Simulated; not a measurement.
# Li5O5Ge, a composed functional: a self-consistent calculation at fixed positions

Program: an electronic-structure code (development build), plane waves with its own PAW datasets. The cell is a known structure type with other elements put in, at an estimated volume. It was generated, and needn't be a real material.

## Input

Lengths are in Å, energies in eV and positions fractional. Keys for the starting density, mixing and convergence are left out.

```yaml
crystal:
  lattice:
    - [0.0, 3.90308, 0.0]
    - [4.763247, -1.95154, 0.0]
    - [1.851132, 0.0, -5.363923]
  atoms:
    - { symbol: Li, position: [0.307, 0.614, 0.853] }
    - { symbol: Li, position: [0.693, 0.386, 0.147] }
    - { symbol: O, position: [0.1426, 0.2852, 0.1736] }
    - { symbol: O, position: [0.8574, 0.7148, 0.8264] }
    - { symbol: Ge, position: [0.0, 0.0, 0.0] }
    - { symbol: O, position: [0.1576, 0.3152, 0.686] }
    - { symbol: O, position: [0.8424, 0.6848, 0.314] }
    - { symbol: Li, position: [0.0, 0.0, 0.5] }
    - { symbol: Li, position: [0.286, 0.572, 0.346] }
    - { symbol: Li, position: [0.714, 0.428, 0.654] }
    - { symbol: O, position: [0.5, 0.0, 0.0] }
kpoints:
  mp_grid: { grid: [5, 4, 4], shift: [0.5, 0.5, 0.5] }
magnetization:
  spin_polarized: false
scf:
  occupations: { method: cold, width: 0.0559 }
  lower_state_search: "off"
hamiltonian:
  pseudopotentials: { kind: paw }
  xc: { exchange: r2scan, correlation: pbesol }
basis:
  ecutwfc: 500
```

## Result

- Free energy: -8193.5735 eV per cell, -744.8703 eV per atom (its zero depends on the PAW datasets)
- Energy extrapolated to zero smearing: -8193.5723 eV per cell
- Valence electrons: 59
- k-points at the start of the run: 40
- Spin: not polarised

Electrons near each atom are the smooth valence density's integral over a sphere (radii in Å: Li 1.40, O 0.95, Ge 1.40). The spheres may overlap, only waves up to 11 Å⁻¹ are summed, and the values aren't ionic charges.

| Atom | Electrons |
|---|---|
| Li 1 | 3.75 |
| Li 2 | 3.75 |
| O 3 | 5.77 |
| O 4 | 5.77 |
| Ge 5 | 14.08 |
| O 6 | 5.75 |
| O 7 | 5.75 |
| Li 8 | 3.59 |
| Li 9 | 3.77 |
| Li 10 | 3.77 |
| O 11 | 5.71 |

Long-wave Fourier components of the smooth valence density, as its integral over the cell times exp(-iG·r), in electrons:

| h k l | d, Å | Re | Im |
|---|---|---|---|
| 0 0 1 | 5.364 | 16.1 | 0.00 |
| 0 1 0 | 4.503 | 4.55 | 0.00 |
| 0 1 1 | 4.186 | 14.0 | 0.00 |
| 1 0 0 | 3.581 | 17.0 | 0.00 |
| 1 -1 0 | 3.581 | 17.0 | 0.00 |
| 1 0 1 | 3.175 | 3.88 | 0.00 |
| 1 -1 -1 | 3.175 | 3.88 | 0.00 |
| 0 1 -1 | 3.000 | 13.7 | 0.00 |
| 1 0 -1 | 2.814 | 2.75 | 0.00 |
| 1 -1 1 | 2.814 | 2.75 | 0.00 |
| 0 1 2 | 2.728 | 3.99 | 0.00 |
| 0 0 2 | 2.682 | 1.78 | 0.00 |
| 1 1 1 | 2.419 | 2.27 | 0.00 |
| 1 -2 -1 | 2.419 | 2.27 | 0.00 |

This state isn't known to be the ground state.
